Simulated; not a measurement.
# H, r2SCAN: a self-consistent calculation at fixed positions

Program: an electronic-structure code (development build), plane waves with its own PAW datasets. The system is an isolated atom, molecule or cluster in a periodic box.

## Input

Lengths are in Å, energies in eV and positions fractional. Keys for the starting density, mixing and convergence are left out.

```yaml
crystal:
  lattice:
    - [8.897622, 0.0, 0.0]
    - [0.0, 8.17456, 0.0]
    - [0.0, 0.0, 8.420486]
  atoms:
    - { symbol: H, position: [0.5, 0.5, 0.5], spin: 1.0 }
kpoints:
  mp_grid: { grid: [1, 1, 1], shift: [0.0, 0.0, 0.0] }
magnetization:
  spin_polarized: true
scf:
  occupations: { method: gaussian, width: 0.1067 }
hamiltonian:
  pseudopotentials: { kind: paw }
  xc: r2scan
basis:
  ecutwfc: 500
```

## Result

- Free energy: -13.6104 eV per cell, -13.6104 eV per atom (its zero depends on the PAW datasets)
- Energy extrapolated to zero smearing: -13.6104 eV per cell
- Valence electrons: 1
- k-points at the start of the run: 1
- Spin: collinear
- Total spin moment of the cell: about 1.0 μB

Electrons near each atom are the smooth valence density's integral over a sphere (radii in Å: H 0.66). The spheres may overlap, only waves up to 11 Å⁻¹ are summed, and the values aren't ionic charges. The spin moments are the program's own, from other spheres that don't overlap.

| Atom | Electrons | Spin moment, μB |
|---|---|---|
| H 1 | 0.45 | 1.00 |

Long-wave Fourier components of the smooth valence density, as its integral over the cell times exp(-iG·r), in electrons:

| h k l | d, Å | Re | Im |
|---|---|---|---|
| 1 0 0 | 8.898 | -0.93 | 0.00 |
| 0 0 1 | 8.421 | -0.92 | 0.00 |
| 0 1 0 | 8.175 | -0.92 | 0.00 |
| 1 0 1 | 6.116 | 0.86 | 0.00 |
| 1 0 -1 | 6.116 | 0.86 | 0.00 |
| 1 1 0 | 6.020 | 0.86 | 0.00 |
| 1 -1 0 | 6.020 | 0.86 | 0.00 |
| 0 1 1 | 5.865 | 0.85 | 0.00 |
| 0 1 -1 | 5.865 | 0.85 | 0.00 |
| 1 1 1 | 4.897 | -0.80 | 0.00 |
| 1 1 -1 | 4.897 | -0.80 | 0.00 |
| 1 -1 1 | 4.897 | -0.80 | 0.00 |
| 1 -1 -1 | 4.897 | -0.80 | 0.00 |
| 2 0 0 | 4.449 | 0.77 | 0.00 |

This state isn't known to be the ground state.
